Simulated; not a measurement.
# Pb2, a composed functional: a self-consistent calculation at fixed positions

Program: an electronic-structure code (development build), plane waves with its own PAW datasets. The cell matches entry 1537623 of the Crystallography Open Database, at 1.043 times its volume per atom.

## Input

Lengths are in Å, energies in eV and positions fractional. Keys for the starting density, mixing and convergence are left out.

```yaml
crystal:
  lattice:
    - [3.52874697, 0.0, 0.0]
    - [-1.76437348, 3.05598614, 0.0]
    - [0.0, 0.0, 5.66830332]
  atoms:
    - { symbol: Pb, position: [0.3333, 0.6667, 0.25] }
    - { symbol: Pb, position: [0.6666, 0.3333, 0.75] }
kpoints:
  mp_grid: { grid: [6, 6, 3], shift: [0.0, 0.0, 0.5] }
magnetization:
  spin_polarized: false
scf:
  occupations: { method: fermi_dirac }
  lower_state_search: "off"
hamiltonian:
  pseudopotentials: { kind: paw }
  xc: { exchange: { b88: 0.13, slater: 0.87 }, correlation: vwn5 }
basis:
  ecutwfc: 420
```

## Result

- Free energy: -23322.0417 eV per cell, -11661.0209 eV per atom (its zero depends on the PAW datasets)
- Energy extrapolated to zero smearing: -23322.0185 eV per cell
- Valence electrons: 28
- k-points at the start of the run: 26
- Spin: not polarised

Electrons near each atom are the smooth valence density's integral over a sphere (radii in Å: Pb 1.40). The spheres may overlap, only waves up to 11 Å⁻¹ are summed, and the values aren't ionic charges.

| Atom | Electrons |
|---|---|
| Pb 1 | 11.98 |
| Pb 2 | 11.98 |

Long-wave Fourier components of the smooth valence density, as its integral over the cell times exp(-iG·r), in electrons:

| h k l | d, Å | Re | Im |
|---|---|---|---|
| 0 1 0 | 3.056 | -7.61 | 0.00 |
| 1 0 0 | 3.056 | -7.61 | 0.00 |
| 1 -1 0 | 3.056 | -7.61 | 0.00 |
| 0 0 2 | 2.834 | -14.0 | 0.00 |
| 0 1 1 | 2.690 | 11.4 | 0.00 |
| 0 1 -1 | 2.690 | -11.4 | 0.00 |
| 1 -1 1 | 2.690 | 11.4 | 0.00 |
| 1 -1 -1 | 2.690 | -11.4 | 0.00 |
| 1 0 1 | 2.690 | -11.4 | 0.00 |
| 1 0 -1 | 2.690 | 11.4 | 0.00 |
| 0 1 2 | 2.078 | 4.54 | 0.00 |
| 0 1 -2 | 2.078 | 4.54 | 0.00 |
| 1 -1 2 | 2.078 | 4.55 | 0.00 |
| 1 -1 -2 | 2.078 | 4.55 | 0.00 |

This state isn't known to be the ground state.
